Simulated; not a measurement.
# Fe4Si2O8, PBE: a self-consistent calculation at fixed positions

Program: an electronic-structure code (development build), plane waves with its own PAW datasets. The cell is strained, with displaced atoms. It was generated, and needn't be a real material.

## Input

Lengths are in Å, energies in eV and positions fractional. Keys for the starting density, mixing and convergence are left out.

```yaml
crystal:
  lattice:
    - [0.041075, 4.149871, 4.18958]
    - [4.360333, -0.061087, 4.291742]
    - [4.208822, 4.100522, 0.090424]
  atoms:
    - { symbol: Fe, position: [0.608432, 0.642762, 0.610971] }
    - { symbol: Fe, position: [0.133196, 0.624927, 0.640635] }
    - { symbol: Fe, position: [0.613696, 0.633477, 0.131126] }
    - { symbol: Fe, position: [0.650937, 0.099671, 0.635676] }
    - { symbol: Si, position: [0.003413, 0.980262, 0.991109] }
    - { symbol: Si, position: [0.259411, 0.255472, 0.221201] }
    - { symbol: O, position: [0.35415, 0.352783, 0.37564] }
    - { symbol: O, position: [0.340196, 0.901731, 0.872128] }
    - { symbol: O, position: [0.328393, 0.380169, 0.915219] }
    - { symbol: O, position: [0.890061, 0.329432, 0.895571] }
    - { symbol: O, position: [0.875053, 0.39482, 0.352022] }
    - { symbol: O, position: [0.889391, 0.845322, 0.920361] }
    - { symbol: O, position: [0.35183, 0.901159, 0.386577] }
    - { symbol: O, position: [0.845183, 0.893531, 0.351166] }
kpoints:
  mp_grid: { grid: [4, 4, 4], shift: [0.0, 0.5, 0.0] }
magnetization:
  spin_polarized: false
scf:
  occupations: { method: fermi_dirac }
  lower_state_search: "off"
hamiltonian:
  pseudopotentials: { kind: paw }
  xc: pbe
basis:
  ecutwfc: 420
```

## Result

- Free energy: -23727.8413 eV per cell, -1694.8458 eV per atom (its zero depends on the PAW datasets)
- Energy extrapolated to zero smearing: -23727.4962 eV per cell
- Valence electrons: 120
- k-points at the start of the run: 32
- Spin: not polarised

Electrons near each atom are the smooth valence density's integral over a sphere (radii in Å: Fe 1.40, Si 1.40, O 0.95). The spheres may overlap, only waves up to 11 Å⁻¹ are summed, and the values aren't ionic charges.

| Atom | Electrons |
|---|---|
| Fe 1 | 15.54 |
| Fe 2 | 15.53 |
| Fe 3 | 15.50 |
| Fe 4 | 15.33 |
| Si 5 | 6.59 |
| Si 6 | 6.51 |
| O 7 | 5.69 |
| O 8 | 5.78 |
| O 9 | 5.95 |
| O 10 | 5.66 |
| O 11 | 5.66 |
| O 12 | 5.84 |
| O 13 | 5.71 |
| O 14 | 5.72 |

Long-wave Fourier components of the smooth valence density, as the integral over the cell of the density times exp(-iG·r), in electrons:

| h k l | d, Å | Re | Im |
|---|---|---|---|
| 0 1 0 | 4.974 | -12.3 | 18.7 |
| 1 1 1 | 4.879 | -17.2 | -10.3 |
| 1 0 0 | 4.818 | -14.5 | 13.6 |
| 0 0 1 | 4.744 | -13.3 | 14.1 |
| 0 1 1 | 4.260 | -2.84 | 0.31 |
| 1 1 0 | 4.192 | -2.23 | 0.11 |
| 1 0 1 | 4.155 | 6.99 | 0.25 |
| 1 2 1 | 3.058 | 2.45 | -5.77 |
| 1 -1 0 | 3.014 | 2.43 | 7.53 |
| 0 1 -1 | 2.954 | 1.59 | -4.26 |
| 2 1 1 | 2.948 | 1.99 | -0.45 |
| 1 1 2 | 2.936 | 2.28 | -4.71 |
| 1 0 -1 | 2.922 | 2.20 | -3.17 |
| 0 2 1 | 2.611 | 13.4 | 15.8 |

This state isn't known to be the ground state. Spin polarisation was switched off, and a magnetic state may lie much lower.
